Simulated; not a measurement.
# Sb4Zn2S8, a composed functional: a self-consistent calculation at fixed positions

Program: an electronic-structure code (development build), plane waves with its own PAW datasets. The cell is a slab in vacuum. It was generated, and needn't be a real material.

## Input

Lengths are in Å, energies in eV and positions fractional. Keys for the starting density, mixing and convergence are left out.

```yaml
crystal:
  lattice:
    - [3.940456, 0.0, 0.0]
    - [0.025283, -25.435574, 0.0]
    - [0.0, 0.0, 15.783776]
  atoms:
    - { symbol: Sb, position: [0.082128, 0.092161, 0.185223] }
    - { symbol: Sb, position: [0.573227, 0.59426, 0.106148] }
    - { symbol: Zn, position: [0.108848, 0.406648, 0.032023] }
    - { symbol: Zn, position: [0.085283, 0.903999, 0.037082] }
    - { symbol: Sb, position: [0.574191, 0.253127, 0.110542] }
    - { symbol: Sb, position: [0.08662, 0.747813, 0.177605] }
    - { symbol: S, position: [0.57725, 0.441419, 0.104247] }
    - { symbol: S, position: [0.048426, 0.933431, 0.182526] }
    - { symbol: S, position: [0.082467, 0.059289, 0.03242] }
    - { symbol: S, position: [0.079548, 0.565278, 0.03217] }
    - { symbol: S, position: [0.064264, 0.189429, 0.184418] }
    - { symbol: S, position: [0.579955, 0.692585, 0.110082] }
    - { symbol: S, position: [0.094501, 0.304858, 0.033566] }
    - { symbol: S, position: [0.095805, 0.808274, 0.035959] }
kpoints:
  mp_grid: { grid: [5, 1, 1], shift: [0.5, 0.0, 0.0] }
magnetization:
  spin_polarized: false
scf:
  occupations: { method: fermi_dirac, width: 0.0142 }
  lower_state_search: "off"
hamiltonian:
  pseudopotentials: { kind: paw }
  xc: { exchange: { slater: 0.63, pbe: 0.37 }, correlation: pbesol }
basis:
  ecutwfc: 420
```

## Result

- Free energy: -38951.4130 eV per cell, -2782.2438 eV per atom (its zero depends on the PAW datasets)
- Energy extrapolated to zero smearing: -38951.4063 eV per cell
- Valence electrons: 132
- k-points at the start of the run: 3
- Spin: not polarised

Electrons near each atom are the smooth valence density's integral over a sphere (radii in Å: Sb 1.40, Zn 1.40, S 1.32). The spheres may overlap, only waves up to 11 Å⁻¹ are summed, and the values aren't ionic charges.

| Atom | Electrons |
|---|---|
| Sb 1 | 12.88 |
| Sb 2 | 13.11 |
| Zn 3 | 10.98 |
| Zn 4 | 10.89 |
| Sb 5 | 12.82 |
| Sb 6 | 12.83 |
| S 7 | 5.07 |
| S 8 | 4.88 |
| S 9 | 4.95 |
| S 10 | 5.27 |
| S 11 | 5.17 |
| S 12 | 5.22 |
| S 13 | 5.12 |
| S 14 | 5.02 |

Long-wave Fourier components of the smooth valence density, as its integral over the cell times exp(-iG·r), in electrons:

| h k l | d, Å | Re | Im |
|---|---|---|---|
| 0 1 0 | 25.436 | -0.26 | 0.73 |
| 0 0 1 | 15.784 | 94.6 | -72.8 |
| 0 1 1 | 13.411 | -6.57 | -5.89 |
| 0 1 -1 | 13.411 | -8.84 | 5.96 |
| 0 2 0 | 12.718 | -9.68 | -4.85 |
| 0 2 1 | 9.903 | -17.5 | 17.1 |
| 0 2 -1 | 9.903 | 12.0 | -6.35 |
| 0 3 0 | 8.479 | 0.69 | 0.12 |
| 0 0 2 | 7.892 | 23.0 | -83.7 |
| 0 1 2 | 7.537 | -15.6 | 2.45 |
| 0 1 -2 | 7.537 | -17.6 | -5.32 |
| 0 3 1 | 7.469 | -2.54 | 7.72 |
| 0 3 -1 | 7.469 | 7.24 | 5.77 |
| 0 2 2 | 6.706 | -0.61 | 34.9 |

This state isn't known to be the ground state.
